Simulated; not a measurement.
# Cr6As2, r2SCAN +U: a self-consistent calculation at fixed positions

Program: an electronic-structure code (development build), plane waves with its own PAW datasets. The cell is a known structure type with other elements put in, then strained and with its atoms displaced. It was generated, and needn't be a real material.

## Input

Lengths are in Å, energies in eV and positions fractional. Keys for the starting density, mixing and convergence are left out.

```yaml
crystal:
  lattice:
    - [4.66281, 0.024281, -0.042066]
    - [0.024281, 4.692962, 0.020751]
    - [-0.042066, 0.020751, 4.914879]
  atoms:
    - { symbol: Cr, position: [0.240763, 0.989862, 0.511061] }
    - { symbol: Cr, position: [0.50593, 0.742107, 0.000661] }
    - { symbol: Cr, position: [0.76834, 0.991512, 0.494876] }
    - { symbol: Cr, position: [0.510399, 0.282764, 0.972058] }
    - { symbol: Cr, position: [0.975509, 0.505305, 0.770146] }
    - { symbol: Cr, position: [0.970017, 0.504603, 0.230151] }
    - { symbol: As, position: [0.98453, 0.029395, 0.028196] }
    - { symbol: As, position: [0.515633, 0.510083, 0.488002] }
kpoints:
  mp_grid: { grid: [4, 4, 4], shift: [0.5, 0.0, 0.0] }
magnetization:
  spin_polarized: false
scf:
  occupations: { method: methfessel_paxton, width: 0.1688 }
  lower_state_search: "off"
hamiltonian:
  pseudopotentials: { kind: paw }
  xc: r2scan
  hubbard:
    projectors: all-electron-ortho-atomic
    sites: [{ species: Cr, l: d, u_eff: 5.07 }]
basis:
  ecutwfc: 500
```

## Result

- Free energy: -29990.0613 eV per cell, -3748.7577 eV per atom (its zero depends on the PAW datasets)
- Energy extrapolated to zero smearing: -29990.0616 eV per cell
- Valence electrons: 114
- k-points at the start of the run: 32
- Spin: not polarised

Electrons near each atom are the smooth valence density's integral over a sphere (radii in Å: Cr 1.40, As 1.40). The spheres may overlap, only waves up to 11 Å⁻¹ are summed, and the values aren't ionic charges.

| Atom | Electrons |
|---|---|
| Cr 1 | 13.61 |
| Cr 2 | 13.68 |
| Cr 3 | 13.69 |
| Cr 4 | 13.79 |
| Cr 5 | 13.66 |
| Cr 6 | 13.75 |
| As 7 | 14.57 |
| As 8 | 14.53 |

Eigenvalues of the Hubbard occupation matrices (for one spin):

- Cr 1 3d: 0.10 0.18 0.54 0.84 0.92
- Cr 2 3d: 0.17 0.26 0.33 0.88 0.94
- Cr 3 3d: 0.15 0.21 0.41 0.88 0.93
- Cr 4 3d: 0.14 0.20 0.55 0.82 0.91
- Cr 5 3d: 0.13 0.23 0.44 0.86 0.93
- Cr 6 3d: 0.18 0.30 0.33 0.87 0.93

Long-wave Fourier components of the smooth valence density, as its integral over the cell times exp(-iG·r), in electrons:

| h k l | d, Å | Re | Im |
|---|---|---|---|
| 0 0 1 | 4.914 | 2.70 | -0.71 |
| 0 1 0 | 4.693 | -3.28 | 0.83 |
| 1 0 0 | 4.662 | 1.77 | 7.57 |
| 1 0 -1 | 3.412 | 0.45 | 4.33 |
| 0 1 1 | 3.409 | -2.77 | -4.52 |
| 0 1 -1 | 3.379 | -5.55 | -2.41 |
| 1 0 1 | 3.353 | 3.50 | -1.29 |
| 1 1 0 | 3.325 | 6.09 | -5.78 |
| 1 -1 0 | 3.290 | 5.29 | -1.56 |
| 1 1 -1 | 2.762 | -0.16 | 1.88 |
| 1 -1 -1 | 2.758 | -4.80 | 5.05 |
| 1 1 1 | 2.746 | -2.68 | -2.04 |
| 1 -1 1 | 2.711 | 0.52 | 0.60 |
| 0 0 2 | 2.457 | 33.0 | 0.47 |

A later search on this cell and these settings reached a lower state, so the state above isn't the ground state.
